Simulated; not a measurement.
# Os4Se8, PBE: a self-consistent calculation at fixed positions

Program: an electronic-structure code (development build), plane waves with its own PAW datasets. The cell matches entry 9012407 of the Crystallography Open Database, at 0.973 times its volume per atom.

## Input

Lengths are in Å, energies in eV and positions fractional. Keys for the starting density, mixing and convergence are left out.

```yaml
crystal:
  lattice:
    - [5.891534, 0.0, 0.0]
    - [0.0, 5.891534, 0.0]
    - [0.0, 0.0, 5.891534]
  atoms:
    - { symbol: Os, position: [0.0, 0.0, 0.0] }
    - { symbol: Os, position: [0.5, 0.0, 0.5] }
    - { symbol: Os, position: [0.5, 0.5, 0.0] }
    - { symbol: Os, position: [0.0, 0.5, 0.5] }
    - { symbol: Se, position: [0.382, 0.382, 0.382] }
    - { symbol: Se, position: [0.118, 0.618, 0.882] }
    - { symbol: Se, position: [0.882, 0.118, 0.618] }
    - { symbol: Se, position: [0.618, 0.882, 0.118] }
    - { symbol: Se, position: [0.618, 0.618, 0.618] }
    - { symbol: Se, position: [0.882, 0.382, 0.118] }
    - { symbol: Se, position: [0.118, 0.882, 0.382] }
    - { symbol: Se, position: [0.382, 0.118, 0.882] }
kpoints:
  mp_grid: { grid: [3, 3, 3], shift: [0.5, 0.5, 0.5] }
magnetization:
  spin_polarized: false
scf:
  occupations: { method: fermi_dirac }
  lower_state_search: "off"
hamiltonian:
  pseudopotentials: { kind: paw }
  xc: pbe
basis:
  ecutwfc: 420
```

## Result

- Free energy: -89292.3472 eV per cell, -7441.0289 eV per atom (its zero depends on the PAW datasets)
- Energy extrapolated to zero smearing: -89292.3452 eV per cell
- Valence electrons: 192
- k-points at the start of the run: 4
- Spin: not polarised

Electrons near each atom are the smooth valence density's integral over a sphere (radii in Å: Os 1.40, Se 1.40). The spheres may overlap, only waves up to 11 Å⁻¹ are summed, and the values aren't ionic charges.

| Atom | Electrons |
|---|---|
| Os 1 | 15.17 |
| Os 2 | 15.17 |
| Os 3 | 15.17 |
| Os 4 | 15.17 |
| Se 5 | 15.38 |
| Se 6 | 15.38 |
| Se 7 | 15.38 |
| Se 8 | 15.38 |
| Se 9 | 15.38 |
| Se 10 | 15.38 |
| Se 11 | 15.38 |
| Se 12 | 15.38 |

Long-wave Fourier components of the smooth valence density, as the integral over the cell of the density times exp(-iG·r), in electrons:

| h k l | d, Å | Re | Im |
|---|---|---|---|
| 1 1 1 | 3.401 | 3.64 | 0.00 |
| 1 1 -1 | 3.401 | 3.64 | 0.00 |
| 1 -1 1 | 3.401 | 3.64 | 0.00 |
| 1 -1 -1 | 3.401 | 3.64 | 0.00 |
| 0 0 2 | 2.946 | 43.4 | 0.00 |
| 0 2 0 | 2.946 | 43.4 | 0.00 |
| 2 0 0 | 2.946 | 43.4 | 0.00 |
| 0 2 1 | 2.635 | 53.1 | 0.00 |
| 0 2 -1 | 2.635 | -53.1 | 0.00 |
| 1 0 2 | 2.635 | 53.1 | 0.00 |
| 1 0 -2 | 2.635 | -53.1 | 0.00 |
| 2 1 0 | 2.635 | 53.1 | 0.00 |
| 2 -1 0 | 2.635 | -53.1 | 0.00 |
| 1 2 1 | 2.405 | -36.6 | 0.00 |

This state isn't known to be the ground state.
